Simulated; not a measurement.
# MgN2Be2, r2SCAN: a self-consistent calculation at fixed positions

Program: an electronic-structure code (development build), plane waves with its own PAW datasets. The cell is strained, with displaced atoms. It was generated, and needn't be a real material.

## Input

Lengths are in Å, energies in eV and positions fractional. Keys for the starting density, mixing and convergence are left out.

```yaml
crystal:
  lattice:
    - [1.490314, 2.587889, -0.01662]
    - [-1.482518, 2.583388, 0.001327]
    - [-0.030899, -0.015202, 5.171413]
  atoms:
    - { symbol: Mg, position: [0.968696, 0.959055, 0.935568] }
    - { symbol: "N", position: [0.3411, 0.303839, 0.282223] }
    - { symbol: "N", position: [0.670084, 0.659684, 0.68617] }
    - { symbol: Be, position: [0.345117, 0.317396, 0.666853] }
    - { symbol: Be, position: [0.696181, 0.556561, 0.422305] }
kpoints:
  mp_grid: { grid: [7, 7, 4], shift: [0.0, 0.0, 0.0] }
magnetization:
  spin_polarized: false
scf:
  occupations: { method: tetrahedron }
  lower_state_search: "off"
hamiltonian:
  pseudopotentials: { kind: paw }
  xc: r2scan
basis:
  ecutwfc: 500
```

## Result

- Free energy: -2884.7776 eV per cell, -576.9555 eV per atom (its zero depends on the PAW datasets)
- Valence electrons: 24
- k-points at the start of the run: 99
- Spin: not polarised

Electrons near each atom are the smooth valence density's integral over a sphere (radii in Å: Mg 1.40, N 1.02, Be 1.31). The spheres may overlap, only waves up to 11 Å⁻¹ are summed, and the values aren't ionic charges.

| Atom | Electrons |
|---|---|
| Mg 1 | 9.62 |
| N 2 | 4.93 |
| N 3 | 5.40 |
| Be 4 | 3.74 |
| Be 5 | 4.36 |

Long-wave Fourier components of the smooth valence density, as the integral over the cell of the density times exp(-iG·r), in electrons:

| h k l | d, Å | Re | Im |
|---|---|---|---|
| 0 0 1 | 5.171 | 3.42 | 3.41 |
| 1 1 0 | 2.586 | 2.37 | 2.54 |
| 0 0 2 | 2.586 | -0.46 | 3.82 |
| 1 0 0 | 2.580 | 2.99 | 1.54 |
| 0 1 0 | 2.574 | 3.17 | 1.27 |
| 1 0 -1 | 2.321 | 11.2 | -2.01 |
| 1 1 -1 | 2.318 | 3.19 | 0.73 |
| 0 1 1 | 2.311 | 1.65 | 2.97 |
| 1 1 1 | 2.307 | 8.94 | 5.63 |
| 0 1 -1 | 2.297 | 11.5 | -0.80 |
| 1 0 1 | 2.297 | 2.00 | 3.02 |
| 1 0 -2 | 1.839 | 4.18 | -3.21 |
| 1 1 -2 | 1.834 | 8.33 | -2.36 |
| 0 1 2 | 1.831 | 5.48 | 5.69 |

This state isn't known to be the ground state.
